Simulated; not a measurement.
# LiO6RuBa2, r2SCAN: a self-consistent calculation at fixed positions

Program: an electronic-structure code (development build), plane waves with its own PAW datasets. The cell is a known structure type with other elements put in, at an estimated volume. It was generated, and needn't be a real material.

## Input

Lengths are in Å, energies in eV and positions fractional. Keys for the starting density, mixing and convergence are left out.

```yaml
crystal:
  lattice:
    - [0.0, 4.059074, 4.059074]
    - [4.059074, 0.0, 4.059074]
    - [4.059074, 4.059074, 0.0]
  atoms:
    - { symbol: Li, position: [0.0, 0.0, 0.0] }
    - { symbol: O, position: [0.7369, 0.2631, 0.2631] }
    - { symbol: O, position: [0.2631, 0.7369, 0.2631] }
    - { symbol: O, position: [0.2631, 0.7369, 0.7369] }
    - { symbol: O, position: [0.7369, 0.2631, 0.7369] }
    - { symbol: O, position: [0.2631, 0.2631, 0.7369] }
    - { symbol: O, position: [0.7369, 0.7369, 0.2631] }
    - { symbol: Ru, position: [0.5, 0.5, 0.5] }
    - { symbol: Ba, position: [0.25, 0.25, 0.25] }
    - { symbol: Ba, position: [0.75, 0.75, 0.75] }
kpoints:
  mp_grid: { grid: [4, 4, 4], shift: [0.0, 0.0, 0.0] }
magnetization:
  spin_polarized: false
scf:
  occupations: { method: fermi_dirac }
  lower_state_search: "off"
hamiltonian:
  pseudopotentials: { kind: paw }
  xc: r2scan
basis:
  ecutwfc: 500
```

## Result

- Free energy: -21441.4620 eV per cell, -2144.1462 eV per atom (its zero depends on the PAW datasets)
- Energy extrapolated to zero smearing: -21441.3815 eV per cell
- Valence electrons: 75
- k-points at the start of the run: 8
- Spin: not polarised

Electrons near each atom are the smooth valence density's integral over a sphere (radii in Å: Li 1.40, O 0.95, Ru 1.40, Ba 1.40). The spheres may overlap, only waves up to 11 Å⁻¹ are summed, and the values aren't ionic charges.

| Atom | Electrons |
|---|---|
| Li 1 | 3.14 |
| O 2 | 5.65 |
| O 3 | 5.65 |
| O 4 | 5.65 |
| O 5 | 5.65 |
| O 6 | 5.65 |
| O 7 | 5.65 |
| Ru 8 | 16.10 |
| Ba 9 | 7.37 |
| Ba 10 | 7.37 |

Long-wave Fourier components of the smooth valence density, as its integral over the cell times exp(-iG·r), in electrons:

| h k l | d, Å | Re | Im |
|---|---|---|---|
| 0 0 1 | 4.687 | -12.7 | 0.00 |
| 0 1 0 | 4.687 | -12.7 | 0.00 |
| 1 0 0 | 4.687 | -12.7 | 0.00 |
| 1 1 1 | 4.687 | -12.7 | 0.00 |
| 0 1 1 | 4.059 | 13.6 | 0.00 |
| 1 0 1 | 4.059 | 13.6 | 0.00 |
| 1 1 0 | 4.059 | 13.6 | 0.00 |
| 0 1 -1 | 2.870 | 8.52 | 0.00 |
| 1 0 -1 | 2.870 | 8.52 | 0.00 |
| 1 1 2 | 2.870 | 8.52 | 0.00 |
| 1 2 1 | 2.870 | 8.52 | 0.00 |
| 1 -1 0 | 2.870 | 8.52 | 0.00 |
| 2 1 1 | 2.870 | 8.52 | 0.00 |
| 0 1 2 | 2.448 | -5.26 | 0.00 |

This state isn't known to be the ground state.
